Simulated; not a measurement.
# Zr4Cu2S8, r2SCAN: a self-consistent calculation at fixed positions

Program: an electronic-structure code (development build), plane waves with its own PAW datasets. The cell is a slab in vacuum. It was generated, and needn't be a real material.

## Input

Lengths are in Å, energies in eV and positions fractional. Keys for the starting density, mixing and convergence are left out.

```yaml
crystal:
  lattice:
    - [7.664256, 0.0, 0.0]
    - [3.363227, -6.5023, 0.0]
    - [0.0, 0.0, 21.63628384]
  atoms:
    - { symbol: Zr, position: [0.921861, 0.887131, 0.60508707] }
    - { symbol: Zr, position: [0.781307, 0.740141, 0.45869008] }
    - { symbol: Zr, position: [0.430068, 0.896104, 0.60714141] }
    - { symbol: Zr, position: [0.92128, 0.363771, 0.60087421] }
    - { symbol: Cu, position: [0.12205, 0.039633, 0.426846] }
    - { symbol: Cu, position: [0.426187, 0.402337, 0.50358425] }
    - { symbol: S, position: [0.62967, 0.538173, 0.53663766] }
    - { symbol: S, position: [0.107002, 0.035514, 0.53468676] }
    - { symbol: S, position: [0.088727, 0.540541, 0.53314886] }
    - { symbol: S, position: [0.897607, 0.441135, 0.39895466] }
    - { symbol: S, position: [0.418193, 0.408662, 0.40205252] }
    - { symbol: S, position: [0.92111, 0.884209, 0.39285859] }
    - { symbol: S, position: [0.58608, 0.069346, 0.5349119] }
    - { symbol: S, position: [0.429161, 0.903379, 0.39734755] }
kpoints:
  mp_grid: { grid: [3, 3, 1], shift: [0.5, 0.5, 0.0] }
magnetization:
  spin_polarized: false
scf:
  occupations: { method: gaussian, width: 0.0149 }
  lower_state_search: "off"
hamiltonian:
  pseudopotentials: { kind: paw }
  xc: r2scan
efield:
  axis: 3
  dipole_correction: true
  amplitude: 0.036
basis:
  ecutwfc: 500
```

## Result

- Free energy: -37290.4641 eV per cell, -2663.6046 eV per atom (its zero depends on the PAW datasets)
- Energy extrapolated to zero smearing: -37290.4633 eV per cell
- Valence electrons: 134
- k-points at the start of the run: 5
- Spin: not polarised

Electrons near each atom are the smooth valence density's integral over a sphere (radii in Å: Zr 1.40, Cu 1.40, S 1.32). The spheres may overlap, only waves up to 11 Å⁻¹ are summed, and the values aren't ionic charges.

| Atom | Electrons |
|---|---|
| Zr 1 | 9.73 |
| Zr 2 | 10.11 |
| Zr 3 | 9.70 |
| Zr 4 | 9.86 |
| Cu 5 | 18.44 |
| Cu 6 | 18.71 |
| S 7 | 5.40 |
| S 8 | 5.37 |
| S 9 | 5.35 |
| S 10 | 5.18 |
| S 11 | 4.95 |
| S 12 | 5.27 |
| S 13 | 5.37 |
| S 14 | 5.12 |

Long-wave Fourier components of the smooth valence density, as its integral over the cell times exp(-iG·r), in electrons:

| h k l | d, Å | Re | Im |
|---|---|---|---|
| 0 0 1 | 21.636 | -117 | 1.32 |
| 0 0 2 | 10.818 | 74.8 | -0.57 |
| 0 0 3 | 7.212 | -26.2 | -2.12 |
| 1 0 0 | 6.808 | 7.57 | -3.83 |
| 0 1 0 | 6.502 | 9.68 | 1.23 |
| 1 0 1 | 6.494 | -9.89 | 2.94 |
| 1 0 -1 | 6.494 | 1.10 | 5.66 |
| 1 1 0 | 6.392 | 3.02 | -7.27 |
| 0 1 1 | 6.227 | -6.93 | -1.31 |
| 0 1 -1 | 6.227 | -4.70 | 2.20 |
| 1 1 1 | 6.130 | -3.97 | 1.14 |
| 1 1 -1 | 6.130 | -2.79 | 6.68 |
| 1 0 2 | 5.762 | 5.21 | -1.73 |
| 1 0 -2 | 5.762 | -12.7 | -8.70 |

This state isn't known to be the ground state.
